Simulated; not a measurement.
# Sn2Cd2Se8Li4, PBE: a self-consistent calculation at fixed positions

Program: an electronic-structure code (development build), plane waves with its own PAW datasets. The cell is a known structure type with other elements put in, then strained and with its atoms displaced. It was generated, and needn't be a real material.

## Input

Lengths are in Å, energies in eV and positions fractional. Keys for the starting density, mixing and convergence are left out.

```yaml
crystal:
  lattice:
    - [8.212313, -0.067033, 0.048266]
    - [-0.058716, 7.241584, 0.010981]
    - [0.039366, 0.010225, 6.876249]
  atoms:
    - { symbol: Sn, position: [0.499497, 0.184633, 0.803079] }
    - { symbol: Sn, position: [0.014218, 0.841752, 0.364752] }
    - { symbol: Cd, position: [0.509265, 0.833393, 0.346344] }
    - { symbol: Cd, position: [0.002211, 0.177892, 0.815725] }
    - { symbol: Se, position: [0.513662, 0.171729, 0.15165] }
    - { symbol: Se, position: [0.996284, 0.825259, 0.684331] }
    - { symbol: Se, position: [0.488576, 0.842146, 0.674426] }
    - { symbol: Se, position: [0.015876, 0.144171, 0.195999] }
    - { symbol: Se, position: [0.269175, 0.309827, 0.695943] }
    - { symbol: Se, position: [0.240279, 0.669752, 0.195129] }
    - { symbol: Se, position: [0.747805, 0.299246, 0.656789] }
    - { symbol: Se, position: [0.748297, 0.658287, 0.173584] }
    - { symbol: Li, position: [0.23064, 0.325446, 0.31313] }
    - { symbol: Li, position: [0.223141, 0.634516, 0.783331] }
    - { symbol: Li, position: [0.756535, 0.343476, 0.276905] }
    - { symbol: Li, position: [0.759942, 0.666013, 0.795337] }
kpoints:
  mp_grid: { grid: [3, 3, 3], shift: [0.0, 0.0, 0.5] }
magnetization:
  spin_polarized: false
scf:
  occupations: { method: fermi_dirac }
  lower_state_search: "off"
hamiltonian:
  pseudopotentials: { kind: paw }
  xc: pbe
basis:
  ecutwfc: 420
```

## Result

- Free energy: -73137.8482 eV per cell, -4571.1155 eV per atom (its zero depends on the PAW datasets)
- Energy extrapolated to zero smearing: -73137.8480 eV per cell
- Valence electrons: 208
- k-points at the start of the run: 14
- Spin: not polarised

Electrons near each atom are the smooth valence density's integral over a sphere (radii in Å: Sn 1.40, Cd 1.40, Se 1.40, Li 1.40). The spheres may overlap, only waves up to 11 Å⁻¹ are summed, and the values aren't ionic charges.

| Atom | Electrons |
|---|---|
| Sn 1 | 12.60 |
| Sn 2 | 12.50 |
| Cd 3 | 18.92 |
| Cd 4 | 18.82 |
| Se 5 | 15.14 |
| Se 6 | 15.37 |
| Se 7 | 15.24 |
| Se 8 | 15.15 |
| Se 9 | 15.37 |
| Se 10 | 15.06 |
| Se 11 | 15.17 |
| Se 12 | 15.02 |
| Li 13 | 2.78 |
| Li 14 | 2.71 |
| Li 15 | 2.85 |
| Li 16 | 2.72 |

Long-wave Fourier components of the smooth valence density, as its integral over the cell times exp(-iG·r), in electrons:

| h k l | d, Å | Re | Im |
|---|---|---|---|
| 1 0 0 | 8.211 | -0.33 | -1.04 |
| 0 1 0 | 7.241 | 29.1 | -3.39 |
| 0 0 1 | 6.876 | -7.66 | 3.83 |
| 1 -1 0 | 5.475 | 0.36 | 5.28 |
| 1 1 0 | 5.388 | 1.80 | -6.90 |
| 1 0 1 | 5.302 | 5.30 | 7.06 |
| 1 0 -1 | 5.242 | 2.35 | -7.30 |
| 0 1 1 | 4.994 | 32.5 | -18.8 |
| 0 1 -1 | 4.978 | -43.3 | -24.7 |
| 1 -1 1 | 4.295 | 7.44 | 0.59 |
| 1 -1 -1 | 4.272 | 4.59 | -7.58 |
| 1 1 1 | 4.261 | -7.54 | 2.97 |
| 1 1 -1 | 4.220 | 3.59 | 1.90 |
| 2 0 0 | 4.106 | 42.5 | -6.22 |

This state isn't known to be the ground state.
